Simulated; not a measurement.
# VZn3, a composed functional: a self-consistent calculation at fixed positions

Program: an electronic-structure code (development build), plane waves with its own PAW datasets. The cell is a known structure type with other elements put in, then strained and with its atoms displaced. It was generated, and needn't be a real material.

## Input

Lengths are in Å, energies in eV and positions fractional. Keys for the starting density, mixing and convergence are left out.

```yaml
crystal:
  lattice:
    - [3.903449, -0.094806, 0.09619]
    - [-0.094806, 4.016217, 0.015085]
    - [0.09619, 0.015085, 3.842144]
  atoms:
    - { symbol: V, position: [0.98146, 0.004321, 0.004566] }
    - { symbol: Zn, position: [0.013129, 0.529221, 0.494721] }
    - { symbol: Zn, position: [0.494353, 0.99763, 0.509786] }
    - { symbol: Zn, position: [0.501684, 0.51014, 0.972036] }
kpoints:
  mp_grid: { grid: [5, 5, 5], shift: [0.0, 0.0, 0.0] }
magnetization:
  spin_polarized: false
scf:
  occupations: { method: fermi_dirac, width: 0.0519 }
  lower_state_search: "off"
hamiltonian:
  pseudopotentials: { kind: paw }
  xc: { exchange: { slater: 0.44, pbe: 0.56 }, correlation: vwn5 }
basis:
  ecutwfc: 420
```

## Result

- Free energy: -12820.8053 eV per cell, -3205.2013 eV per atom (its zero depends on the PAW datasets)
- Energy extrapolated to zero smearing: -12820.7890 eV per cell
- Valence electrons: 49
- k-points at the start of the run: 63
- Spin: not polarised

Electrons near each atom are the smooth valence density's integral over a sphere (radii in Å: V 1.40, Zn 1.40). The spheres may overlap, only waves up to 11 Å⁻¹ are summed, and the values aren't ionic charges.

| Atom | Electrons |
|---|---|
| V 1 | 11.99 |
| Zn 2 | 11.41 |
| Zn 3 | 11.41 |
| Zn 4 | 11.40 |

Long-wave Fourier components of the smooth valence density, as the integral over the cell of the density times exp(-iG·r), in electrons:

| h k l | d, Å | Re | Im |
|---|---|---|---|
| 0 1 0 | 4.013 | 0.48 | 2.27 |
| 1 0 0 | 3.897 | 0.16 | 0.12 |
| 0 0 1 | 3.838 | 0.10 | 1.65 |
| 1 -1 0 | 2.865 | -0.26 | 0.58 |
| 1 0 1 | 2.805 | -0.17 | -0.45 |
| 0 1 1 | 2.787 | -0.32 | -2.17 |
| 0 1 -1 | 2.761 | -0.23 | -0.42 |
| 1 1 0 | 2.730 | -0.08 | 1.81 |
| 1 0 -1 | 2.669 | -0.29 | 4.24 |
| 1 -1 1 | 2.330 | 27.9 | 3.06 |
| 1 1 1 | 2.270 | 27.4 | -0.59 |
| 1 -1 -1 | 2.264 | 27.4 | 1.30 |
| 1 1 -1 | 2.183 | 26.1 | -2.20 |
| 0 2 0 | 2.006 | 24.3 | -3.21 |

This state isn't known to be the ground state.
